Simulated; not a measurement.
# TbO2, PBE +U: a self-consistent calculation at fixed positions

Program: an electronic-structure code (development build), plane waves with its own PAW datasets. The cell is a known structure type with other elements put in, at an estimated volume. It was generated, and needn't be a real material.

## Input

Lengths are in Å, energies in eV and positions fractional. Keys for the starting density, mixing and convergence are left out.

```yaml
crystal:
  lattice:
    - [0.0, 2.54566021, 2.54566021]
    - [2.54566021, 0.0, 2.54566021]
    - [2.54566021, 2.54566021, 0.0]
  atoms:
    - { symbol: Tb, position: [0.0, 0.0, 0.0], spin: 7.0 }
    - { symbol: O, position: [0.25, 0.25, 0.25] }
    - { symbol: O, position: [0.75, 0.75, 0.75] }
kpoints:
  mp_grid: { grid: [6, 6, 6], shift: [0.0, 0.0, 0.0] }
magnetization:
  spin_polarized: true
scf:
  occupations: { method: gaussian, width: 0.0151 }
hamiltonian:
  pseudopotentials: { kind: paw }
  xc: pbe
  hubbard:
    projectors: all-electron-ortho-atomic
    sites: [{ species: Tb, l: f, u_eff: 5.98 }]
basis:
  ecutwfc: 420
```

## Result

- Free energy: -11080.6132 eV per cell, -3693.5377 eV per atom (its zero depends on the PAW datasets)
- Energy extrapolated to zero smearing: -11080.6132 eV per cell
- Valence electrons: 31
- k-points at the start of the run: 16
- Spin: collinear
- Total spin moment of the cell: about 7.0 μB

Electrons near each atom are the smooth valence density's integral over a sphere (radii in Å: Tb 1.40, O 0.95). The spheres may overlap, only waves up to 11 Å⁻¹ are summed, and the values aren't ionic charges. The spin moments are the program's own, from other spheres that don't overlap.

| Atom | Electrons | Spin moment, μB |
|---|---|---|
| Tb 1 | 17.09 | 6.49 |
| O 2 | 5.81 | 0.19 |
| O 3 | 5.81 | 0.19 |

Eigenvalues of the Hubbard occupation matrices (spin up; spin down):

- Tb 1 4f: 1.00 1.00 1.00 1.00 1.00 1.00 1.00; 0.02 0.02 0.02 0.06 0.06 0.06 0.29

Long-wave Fourier components of the smooth valence density, as its integral over the cell times exp(-iG·r), in electrons:

| h k l | d, Å | Re | Im |
|---|---|---|---|
| 0 0 1 | 2.939 | 11.2 | 0.00 |
| 0 1 0 | 2.939 | 11.2 | 0.00 |
| 1 0 0 | 2.939 | 11.2 | 0.00 |
| 1 1 1 | 2.939 | 11.2 | 0.00 |
| 0 1 1 | 2.546 | 1.75 | 0.00 |
| 1 0 1 | 2.546 | 1.75 | 0.00 |
| 1 1 0 | 2.546 | 1.75 | 0.00 |
| 0 1 -1 | 1.800 | 11.5 | 0.00 |
| 1 0 -1 | 1.800 | 11.5 | 0.00 |
| 1 1 2 | 1.800 | 11.5 | 0.00 |
| 1 2 1 | 1.800 | 11.5 | 0.00 |
| 1 -1 0 | 1.800 | 11.5 | 0.00 |
| 2 1 1 | 1.800 | 11.5 | 0.00 |
| 0 1 2 | 1.535 | 4.66 | 0.00 |

This state isn't known to be the ground state. An open f shell has many self-consistent states, and a run often ends in a higher one.
